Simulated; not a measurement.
# O4Na10CdSNi2, r2SCAN: a self-consistent calculation at fixed positions

Program: an electronic-structure code (development build), plane waves with its own PAW datasets. The cell is a crystal's, with a point defect. It was generated, and needn't be a real material.

## Input

Lengths are in Å, energies in eV and positions fractional. Keys for the starting density, mixing and convergence are left out.

```yaml
crystal:
  lattice:
    - [9.238288, -0.091761, 0.018353]
    - [-0.045881, 4.808594, 0.014352]
    - [4.635449, -0.020379, 8.241764]
  atoms:
    - { symbol: O, position: [0.394722, 0.005445, 0.203582] }
    - { symbol: O, position: [0.917043, 0.99962, 0.214383] }
    - { symbol: O, position: [0.129741, 0.991579, 0.769569] }
    - { symbol: O, position: [0.614071, 0.945903, 0.762986] }
    - { symbol: Na, position: [0.367935, 0.460902, 0.262167] }
    - { symbol: Na, position: [0.894625, 0.506287, 0.239335] }
    - { symbol: Na, position: [0.10991, 0.979912, 0.260474] }
    - { symbol: Na, position: [0.626133, 0.964213, 0.268525] }
    - { symbol: Na, position: [0.133803, 0.482587, 0.732332] }
    - { symbol: Na, position: [0.625163, 0.551221, 0.748123] }
    - { symbol: Na, position: [0.364811, 0.019216, 0.758517] }
    - { symbol: Na, position: [0.883988, 0.024031, 0.742129] }
    - { symbol: Cd, position: [0.982354, 0.509031, 0.505231] }
    - { symbol: S, position: [0.513156, 0.526012, 0.497059] }
    - { symbol: Na, position: [0.242078, 0.994399, 0.526798] }
    - { symbol: Na, position: [0.747456, 0.011837, 0.499763] }
    - { symbol: Ni, position: [0.01389, 0.994838, 0.009256] }
    - { symbol: Ni, position: [0.50513, 0.984767, 0.978985] }
kpoints:
  mp_grid: { grid: [3, 4, 3], shift: [0.0, 0.0, 0.0] }
magnetization:
  spin_polarized: false
scf:
  occupations: { method: methfessel_paxton, width: 0.1015 }
  lower_state_search: "off"
hamiltonian:
  pseudopotentials: { kind: paw }
  xc: r2scan
total_charge: -1
basis:
  ecutwfc: 500
```

## Result

- Free energy: -38024.4928 eV per cell, -2112.4718 eV per atom (its zero depends on the PAW datasets)
- Energy extrapolated to zero smearing: -38024.4972 eV per cell
- Valence electrons: 177
- k-points at the start of the run: 19
- Spin: not polarised

Electrons near each atom are the smooth valence density's integral over a sphere (radii in Å: O 0.95, Na 1.40, Cd 1.40, S 1.32, Ni 1.38). The spheres may overlap, only waves up to 11 Å⁻¹ are summed, and the values aren't ionic charges.

| Atom | Electrons |
|---|---|
| O 1 | 5.61 |
| O 2 | 5.75 |
| O 3 | 5.67 |
| O 4 | 5.72 |
| Na 5 | 8.32 |
| Na 6 | 8.35 |
| Na 7 | 8.56 |
| Na 8 | 8.28 |
| Na 9 | 8.33 |
| Na 10 | 8.68 |
| Na 11 | 8.44 |
| Na 12 | 8.37 |
| Cd 13 | 18.81 |
| S 14 | 5.25 |
| Na 15 | 8.54 |
| Na 16 | 8.42 |
| Ni 17 | 18.21 |
| Ni 18 | 18.08 |

Long-wave Fourier components of the smooth valence density, as its integral over the cell times exp(-iG·r), in electrons:

| h k l | d, Å | Re | Im |
|---|---|---|---|
| 0 0 1 | 8.232 | -5.20 | 3.61 |
| 1 0 1 | 8.070 | -12.0 | -8.38 |
| 1 0 0 | 8.042 | 15.5 | -0.98 |
| 0 1 0 | 4.808 | 48.3 | 6.10 |
| 1 0 2 | 4.727 | 8.66 | -7.22 |
| 1 0 -1 | 4.710 | -13.9 | 0.91 |
| 2 0 1 | 4.619 | 47.5 | -8.68 |
| 1 -1 0 | 4.163 | -6.24 | 0.02 |
| 0 1 1 | 4.163 | 38.5 | 3.08 |
| 1 -1 1 | 4.156 | 9.18 | -2.50 |
| 0 1 -1 | 4.141 | 40.3 | -1.57 |
| 0 0 2 | 4.116 | -13.8 | -3.12 |
| 1 1 1 | 4.105 | 17.9 | -6.47 |
| 1 1 0 | 4.091 | -15.6 | -6.26 |

This state isn't known to be the ground state.
